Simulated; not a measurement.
# ZnF6Sn, PBE: a self-consistent calculation at fixed positions

Program: an electronic-structure code (development build), plane waves with its own PAW datasets. The cell is strained, with displaced atoms. It was generated, and needn't be a real material.

## Input

Lengths are in Å, energies in eV and positions fractional. Keys for the starting density, mixing and convergence are left out.

```yaml
crystal:
  lattice:
    - [5.095526, -0.049605, 0.033926]
    - [-2.590722, 4.534073, -0.014827]
    - [-2.532161, 1.530068, 4.357035]
  atoms:
    - { symbol: Zn, position: [0.470298, 0.495907, 0.496997] }
    - { symbol: F, position: [0.402194, 0.007029, 0.217538] }
    - { symbol: F, position: [0.029332, 0.19345, 0.261501] }
    - { symbol: F, position: [0.807923, 0.582338, 0.252489] }
    - { symbol: F, position: [0.594895, 0.009205, 0.757138] }
    - { symbol: F, position: [0.969471, 0.779523, 0.780872] }
    - { symbol: F, position: [0.164706, 0.445912, 0.705223] }
    - { symbol: Sn, position: [0.031102, 0.97036, 0.032236] }
kpoints:
  mp_grid: { grid: [4, 4, 4], shift: [0.0, 0.0, 0.0] }
magnetization:
  spin_polarized: false
scf:
  occupations: { method: fermi_dirac }
  lower_state_search: "off"
hamiltonian:
  pseudopotentials: { kind: paw }
  xc: pbe
basis:
  ecutwfc: 420
```

## Result

- Free energy: -14191.0481 eV per cell, -1773.8810 eV per atom (its zero depends on the PAW datasets)
- Energy extrapolated to zero smearing: -14191.0481 eV per cell
- Valence electrons: 68
- k-points at the start of the run: 36
- Spin: not polarised

Electrons near each atom are the smooth valence density's integral over a sphere (radii in Å: Zn 1.40, F 0.96, Sn 1.40). The spheres may overlap, only waves up to 11 Å⁻¹ are summed, and the values aren't ionic charges.

| Atom | Electrons |
|---|---|
| Zn 1 | 10.61 |
| F 2 | 6.97 |
| F 3 | 6.70 |
| F 4 | 6.78 |
| F 5 | 6.69 |
| F 6 | 6.77 |
| F 7 | 6.67 |
| Sn 8 | 14.17 |

Long-wave Fourier components of the smooth valence density, as the integral over the cell of the density times exp(-iG·r), in electrons:

| h k l | d, Å | Re | Im |
|---|---|---|---|
| 0 0 1 | 4.373 | 0.81 | -2.34 |
| 0 1 0 | 4.262 | 4.81 | 2.23 |
| 1 -1 -1 | 4.219 | 7.69 | -3.23 |
| 1 0 0 | 4.187 | 7.85 | -3.24 |
| 0 1 1 | 3.718 | 15.1 | 1.21 |
| 1 -1 0 | 3.715 | 12.7 | -3.00 |
| 1 0 -1 | 3.633 | 15.0 | 2.19 |
| 0 1 -1 | 2.651 | 22.7 | 5.47 |
| 1 0 1 | 2.645 | 14.5 | 0.18 |
| 1 -1 -2 | 2.631 | 16.2 | -0.55 |
| 1 -2 -1 | 2.611 | 3.27 | -2.41 |
| 1 1 0 | 2.567 | -0.48 | 1.98 |
| 2 -1 -1 | 2.547 | 0.54 | -0.01 |
| 1 -1 1 | 2.274 | -8.21 | -10.1 |

This state isn't known to be the ground state.
